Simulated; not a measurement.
# ErO2Rb, a composed functional: a self-consistent calculation at fixed positions

Program: an electronic-structure code (development build), plane waves with its own PAW datasets. The cell is a known structure type with other elements put in, then strained and with its atoms displaced. It was generated, and needn't be a real material.

## Input

Lengths are in Å, energies in eV and positions fractional. Keys for the starting density, mixing and convergence are left out.

```yaml
crystal:
  lattice:
    - [3.438421, 0.041066, 0.015045]
    - [-1.683647, 3.079026, -0.014941]
    - [-1.679681, 0.996894, 6.412838]
  atoms:
    - { symbol: Er, position: [0.552576, 0.537303, 0.506772] }
    - { symbol: O, position: [0.207709, 0.773728, 0.682674] }
    - { symbol: O, position: [0.836135, 0.221651, 0.336314] }
    - { symbol: Rb, position: [0.052778, 0.065114, 0.007572] }
kpoints:
  mp_grid: { grid: [6, 6, 3], shift: [0.5, 0.5, 0.0] }
magnetization:
  spin_polarized: false
scf:
  occupations: { method: methfessel_paxton, width: 0.2216 }
  lower_state_search: "off"
hamiltonian:
  pseudopotentials: { kind: paw }
  xc:
    exchange: { pbe: { weight: 1.0, kappa: 0.798, mu: 0.2474 } }
    correlation: { pbe: { weight: 1.0, beta: 0.0484 } }
basis:
  ecutwfc: 420
```

## Result

- Free energy: -16567.3197 eV per cell, -4141.8299 eV per atom (its zero depends on the PAW datasets)
- Energy extrapolated to zero smearing: -16567.3051 eV per cell
- Valence electrons: 43
- k-points at the start of the run: 54
- Spin: not polarised

Electrons near each atom are the smooth valence density's integral over a sphere (radii in Å: Er 1.40, O 0.95, Rb 1.40). The spheres may overlap, only waves up to 11 Å⁻¹ are summed, and the values aren't ionic charges.

| Atom | Electrons |
|---|---|
| Er 1 | 20.15 |
| O 2 | 5.65 |
| O 3 | 5.65 |
| Rb 4 | 7.52 |

Long-wave Fourier components of the smooth valence density, as its integral over the cell times exp(-iG·r), in electrons:

| h k l | d, Å | Re | Im |
|---|---|---|---|
| 0 0 1 | 6.423 | -17.7 | 0.81 |
| 0 0 2 | 3.211 | 14.1 | -1.06 |
| 0 1 0 | 3.062 | -8.83 | 1.72 |
| 1 0 0 | 3.002 | -6.17 | 2.83 |
| 0 1 1 | 2.946 | 8.87 | -5.33 |
| 1 -1 -1 | 2.937 | -11.0 | 1.34 |
| 1 0 -1 | 2.892 | 8.53 | -4.44 |
| 1 -1 0 | 2.852 | 10.5 | 0.09 |
| 0 1 -1 | 2.612 | 22.8 | -3.22 |
| 1 0 1 | 2.575 | 20.3 | -6.98 |
| 1 -1 -2 | 2.521 | 23.4 | 0.17 |
| 0 1 2 | 2.409 | -3.75 | 1.89 |
| 1 0 -2 | 2.379 | -5.10 | 2.22 |
| 1 -1 1 | 2.367 | -2.92 | 0.40 |

This state isn't known to be the ground state.
